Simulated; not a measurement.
# NaSe, PBE: a self-consistent calculation at fixed positions

Program: an electronic-structure code (development build), plane waves with its own PAW datasets. The cell is a known structure type with other elements put in, then strained and with its atoms displaced. It was generated, and needn't be a real material.

## Input

Lengths are in Å, energies in eV and positions fractional. Keys for the starting density, mixing and convergence are left out.

```yaml
crystal:
  lattice:
    - [4.19874, 0.050169, -0.019942]
    - [1.61398, 3.841369, -0.018297]
    - [1.562286, 1.047399, 3.772282]
  atoms:
    - { symbol: Na, position: [0.103519, 0.946268, 0.969078] }
    - { symbol: Se, position: [0.421521, 0.457797, 0.565289] }
kpoints:
  mp_grid: { grid: [5, 5, 5], shift: [0.0, 0.0, 0.5] }
magnetization:
  spin_polarized: false
scf:
  occupations: { method: fermi_dirac }
  lower_state_search: "off"
hamiltonian:
  pseudopotentials: { kind: paw }
  xc: pbe
basis:
  ecutwfc: 420
```

## Result

- Free energy: -6956.0976 eV per cell, -3478.0488 eV per atom (its zero depends on the PAW datasets)
- Energy extrapolated to zero smearing: -6956.0428 eV per cell
- Valence electrons: 25
- k-points at the start of the run: 63
- Spin: not polarised

Electrons near each atom are the smooth valence density's integral over a sphere (radii in Å: Na 1.40, Se 1.40). The spheres may overlap, only waves up to 11 Å⁻¹ are summed, and the values aren't ionic charges.

| Atom | Electrons |
|---|---|
| Na 1 | 8.29 |
| Se 2 | 14.77 |

Long-wave Fourier components of the smooth valence density, as its integral over the cell times exp(-iG·r), in electrons:

| h k l | d, Å | Re | Im |
|---|---|---|---|
| 0 0 1 | 3.783 | -4.29 | 6.35 |
| 1 0 0 | 3.718 | -5.13 | -10.2 |
| 0 1 0 | 3.690 | -5.06 | -0.83 |
| 1 1 1 | 3.210 | -3.91 | -4.69 |
| 1 1 0 | 3.139 | 14.5 | 5.59 |
| 1 0 1 | 3.084 | 17.0 | -2.05 |
| 0 1 1 | 3.070 | 16.6 | 1.80 |
| 1 0 -1 | 2.361 | 9.49 | 2.61 |
| 0 1 -1 | 2.353 | 12.8 | 6.43 |
| 1 -1 0 | 2.294 | 11.8 | -2.90 |
| 1 1 2 | 2.074 | 13.5 | -0.09 |
| 2 1 1 | 2.073 | 9.34 | 2.24 |
| 1 2 1 | 2.059 | 11.9 | 5.80 |
| 1 1 -1 | 2.017 | 1.67 | -9.74 |

This state isn't known to be the ground state.
